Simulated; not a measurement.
# Ga4Ce2Li2, a composed functional: a self-consistent calculation at fixed positions

Program: an electronic-structure code (development build), plane waves with its own PAW datasets. The cell is a known structure type with other elements put in, then strained and with its atoms displaced. It was generated, and needn't be a real material.

## Input

Lengths are in Å, energies in eV and positions fractional. Keys for the starting density, mixing and convergence are left out.

```yaml
crystal:
  lattice:
    - [4.252859, 0.005426, 0.00458]
    - [2.115401, -8.626499, 0.015669]
    - [-0.004662, 0.0067, -4.305928]
  atoms:
    - { symbol: Ga, position: [0.450212, 0.066187, 0.75816] }
    - { symbol: Ga, position: [0.526505, 0.920525, 0.290553] }
    - { symbol: Ce, position: [0.081004, 0.80228, 0.820662] }
    - { symbol: Ce, position: [0.940355, 0.181913, 0.263512] }
    - { symbol: Ga, position: [0.742873, 0.491588, 0.746936] }
    - { symbol: Ga, position: [0.250576, 0.531712, 0.22306] }
    - { symbol: Li, position: [0.356704, 0.364088, 0.748028] }
    - { symbol: Li, position: [0.667508, 0.618311, 0.240121] }
kpoints:
  mp_grid: { grid: [4, 2, 4], shift: [0.0, 0.5, 0.0] }
magnetization:
  spin_polarized: false
scf:
  occupations: { method: fermi_dirac }
  lower_state_search: standard
hamiltonian:
  pseudopotentials: { kind: paw }
  xc: { exchange: r2scan, correlation: pbesol }
basis:
  ecutwfc: 500
```

## Result

- Free energy: -28794.7947 eV per cell, -3599.3493 eV per atom (its zero depends on the PAW datasets)
- Energy extrapolated to zero smearing: -28794.6318 eV per cell
- Valence electrons: 82
- k-points at the start of the run: 16
- Spin: not polarised

Electrons near each atom are the smooth valence density's integral over a sphere (radii in Å: Ga 1.40, Ce 1.40, Li 1.40). The spheres may overlap, only waves up to 11 Å⁻¹ are summed, and the values aren't ionic charges.

| Atom | Electrons |
|---|---|
| Ga 1 | 12.30 |
| Ga 2 | 12.30 |
| Ce 3 | 9.27 |
| Ce 4 | 9.25 |
| Ga 5 | 12.07 |
| Ga 6 | 12.10 |
| Li 7 | 3.15 |
| Li 8 | 3.43 |

Long-wave Fourier components of the smooth valence density, as its integral over the cell times exp(-iG·r), in electrons:

| h k l | d, Å | Re | Im |
|---|---|---|---|
| 0 1 0 | 8.629 | 1.60 | 2.91 |
| 0 2 0 | 4.315 | 23.0 | -3.03 |
| 0 0 1 | 4.306 | 2.06 | -0.18 |
| 1 0 0 | 4.132 | -11.0 | -2.18 |
| 1 1 0 | 4.127 | -8.12 | -2.74 |
| 0 1 -1 | 3.858 | -6.23 | 2.42 |
| 0 1 1 | 3.848 | 0.77 | 1.86 |
| 1 -1 0 | 3.424 | -13.6 | -1.16 |
| 1 2 0 | 3.416 | -21.0 | -1.72 |
| 0 2 -1 | 3.053 | -1.09 | -3.06 |
| 0 2 1 | 3.043 | -0.92 | -0.17 |
| 1 1 -1 | 2.984 | -1.55 | 5.66 |
| 1 0 -1 | 2.983 | 10.2 | -2.03 |
| 1 0 1 | 2.979 | -4.10 | -4.38 |

This state isn't known to be the ground state.
